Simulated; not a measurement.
# Ca2Sn6, a composed functional: a self-consistent calculation at fixed positions

Program: an electronic-structure code (development build), plane waves with its own PAW datasets. The cell is strained, with displaced atoms. It was generated, and needn't be a real material.

## Input

Lengths are in Å, energies in eV and positions fractional. Keys for the starting density, mixing and convergence are left out.

```yaml
crystal:
  lattice:
    - [9.367484, -0.031561, -0.011335]
    - [-0.015781, 4.972831, -0.036056]
    - [-0.005668, -0.036056, 4.775783]
  atoms:
    - { symbol: Ca, position: [0.984257, 0.044571, 0.996461] }
    - { symbol: Ca, position: [0.514777, 0.059921, 0.975533] }
    - { symbol: Sn, position: [0.028648, 0.486768, 0.491309] }
    - { symbol: Sn, position: [0.516475, 0.499579, 0.513662] }
    - { symbol: Sn, position: [0.257403, 0.004705, 0.486187] }
    - { symbol: Sn, position: [0.7712, 0.030267, 0.518974] }
    - { symbol: Sn, position: [0.261825, 0.485757, 0.054643] }
    - { symbol: Sn, position: [0.744715, 0.473874, 0.974479] }
kpoints:
  mp_grid: { grid: [1, 3, 3], shift: [0, 0, 0] }
magnetization:
  spin_polarized: false
scf:
  occupations: { method: methfessel_paxton, width: 0.0476 }
hamiltonian:
  pseudopotentials: { kind: paw }
  xc:
    exchange: pbe
    correlation: pbe
    exx: { coeff: 0.488, omega: 0.19 }
basis:
  ecutwfc: 420
```

## Result

The hybrid ran on the mesh above. Its free energy and density were then corrected to a 2×4×4 mesh, by adding the change that a PBE run showed between the two meshes.

- Free energy: -39832.2563 eV per cell, -4979.0320 eV per atom (its zero depends on the PAW datasets)
- Valence electrons: 104
- k-points at the start of the run: 5
- Spin: not polarised

Electrons near each atom are the smooth valence density's integral over a sphere (radii in Å: Ca 1.40, Sn 1.40). The spheres may overlap, only waves up to 11 Å⁻¹ are summed, and the values aren't ionic charges.

| Atom | Electrons |
|---|---|
| Ca 1 | 8.41 |
| Ca 2 | 8.41 |
| Sn 3 | 12.15 |
| Sn 4 | 12.15 |
| Sn 5 | 12.11 |
| Sn 6 | 12.17 |
| Sn 7 | 12.14 |
| Sn 8 | 12.19 |

Long-wave Fourier components of the smooth valence density, as its integral over the cell times exp(-iG·r), in electrons:

| h k l | d, Å | Re | Im |
|---|---|---|---|
| 1 0 0 | 9.367 | -0.42 | 0.73 |
| 0 1 0 | 4.972 | -7.85 | -11.2 |
| 0 0 1 | 4.775 | -7.60 | 0.10 |
| 2 0 0 | 4.684 | -7.49 | -1.17 |
| 1 -1 0 | 4.404 | -0.36 | 2.23 |
| 1 1 0 | 4.380 | 5.10 | 1.65 |
| 1 0 -1 | 4.259 | 5.75 | 4.74 |
| 1 0 1 | 4.250 | -9.30 | 0.80 |
| 0 1 -1 | 3.470 | -6.22 | -6.13 |
| 2 -1 0 | 3.421 | -5.92 | 8.08 |
| 0 1 1 | 3.419 | -5.16 | -0.84 |
| 2 1 0 | 3.398 | -5.59 | 7.12 |
| 2 0 -1 | 3.348 | -5.50 | -0.07 |
| 2 0 1 | 3.340 | -4.58 | 5.21 |

This state isn't known to be the ground state.
